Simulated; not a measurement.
# CuC2N2S2, r2SCAN +U: a self-consistent calculation at fixed positions

Program: an electronic-structure code (development build), plane waves with its own PAW datasets. The cell is strained, with displaced atoms. It was generated, and needn't be a real material.

## Input

Lengths are in Å, energies in eV and positions fractional. Keys for the starting density, mixing and convergence are left out.

```yaml
crystal:
  lattice:
    - [3.976252, -0.014244, -0.011862]
    - [1.667218, 5.29953, 0.015932]
    - [0.507252, 1.15242, 6.049475]
  atoms:
    - { symbol: Cu, position: [0.019821, 0.008785, 0.010582], spin: 1.4 }
    - { symbol: C, position: [0.224058, 0.502704, 0.803899], spin: 1.4 }
    - { symbol: C, position: [0.747993, 0.483998, 0.225497], spin: 1.4 }
    - { symbol: "N", position: [0.836798, 0.276963, 0.170406], spin: 1.4 }
    - { symbol: "N", position: [0.151069, 0.700047, 0.855328], spin: 1.4 }
    - { symbol: S, position: [0.339383, 0.221253, 0.723856], spin: 1.4 }
    - { symbol: S, position: [0.686271, 0.77121, 0.273316], spin: 1.4 }
kpoints:
  mp_grid: { grid: [5, 4, 3], shift: [0.5, 0.0, 0.0] }
magnetization:
  spin_polarized: true
scf:
  occupations: { method: fermi_dirac, width: 0.0644 }
  lower_state_search: "off"
hamiltonian:
  pseudopotentials: { kind: paw }
  xc: r2scan
  hubbard: { projectors: atomic, sites: [{ species: Cu, l: d, u_eff: 3.01 }] }
basis:
  ecutwfc: 500
```

## Result

- Free energy: -9713.3777 eV per cell, -1387.6254 eV per atom (its zero depends on the PAW datasets)
- Valence electrons: 49
- Spin: collinear
- Total spin moment of the cell: about 1.0 μB

Electrons near each atom are the smooth valence density's integral over a sphere (radii in Å: Cu 1.40, C 1.06, N 1.02, S 1.32). The spheres may overlap, only waves up to 11 Å⁻¹ are summed, and the values aren't ionic charges. The spin moments are the program's own, from other spheres that don't overlap.

| Atom | Electrons | Spin moment, μB |
|---|---|---|
| Cu 1 | 18.61 | 0.50 |
| C 2 | 4.88 | -0.01 |
| C 3 | 4.70 | -0.01 |
| N 4 | 5.29 | 0.06 |
| N 5 | 5.38 | 0.05 |
| S 6 | 5.60 | 0.06 |
| S 7 | 5.66 | 0.05 |

Eigenvalues of the Hubbard occupation matrices (spin up; spin down):

- Cu 1 3d: 0.99 0.99 0.99 1.00 1.00; 0.64 0.99 0.99 0.99 1.00

Long-wave Fourier components of the smooth valence density, as the integral over the cell of the density times exp(-iG·r), in electrons:

| h k l | d, Å | Re | Im |
|---|---|---|---|
| 0 0 1 | 6.046 | 22.6 | -1.71 |
| 0 1 0 | 5.208 | 9.95 | -1.33 |
| 0 1 1 | 4.382 | 14.4 | -1.59 |
| 1 0 0 | 3.797 | 17.2 | -1.52 |
| 0 1 -1 | 3.619 | 13.0 | 0.74 |
| 1 1 0 | 3.600 | 14.0 | -1.87 |
| 1 1 1 | 3.320 | 7.10 | -3.80 |
| 1 0 1 | 3.243 | 31.7 | -3.53 |
| 1 0 -1 | 3.188 | 3.14 | -1.59 |
| 0 0 2 | 3.023 | 3.04 | -0.83 |
| 1 1 -1 | 2.907 | 26.8 | 0.35 |
| 0 1 2 | 2.863 | 10.2 | -2.76 |
| 1 -1 0 | 2.718 | 10.9 | -1.12 |
| 0 2 0 | 2.604 | 7.94 | -2.18 |

This state isn't known to be the ground state.
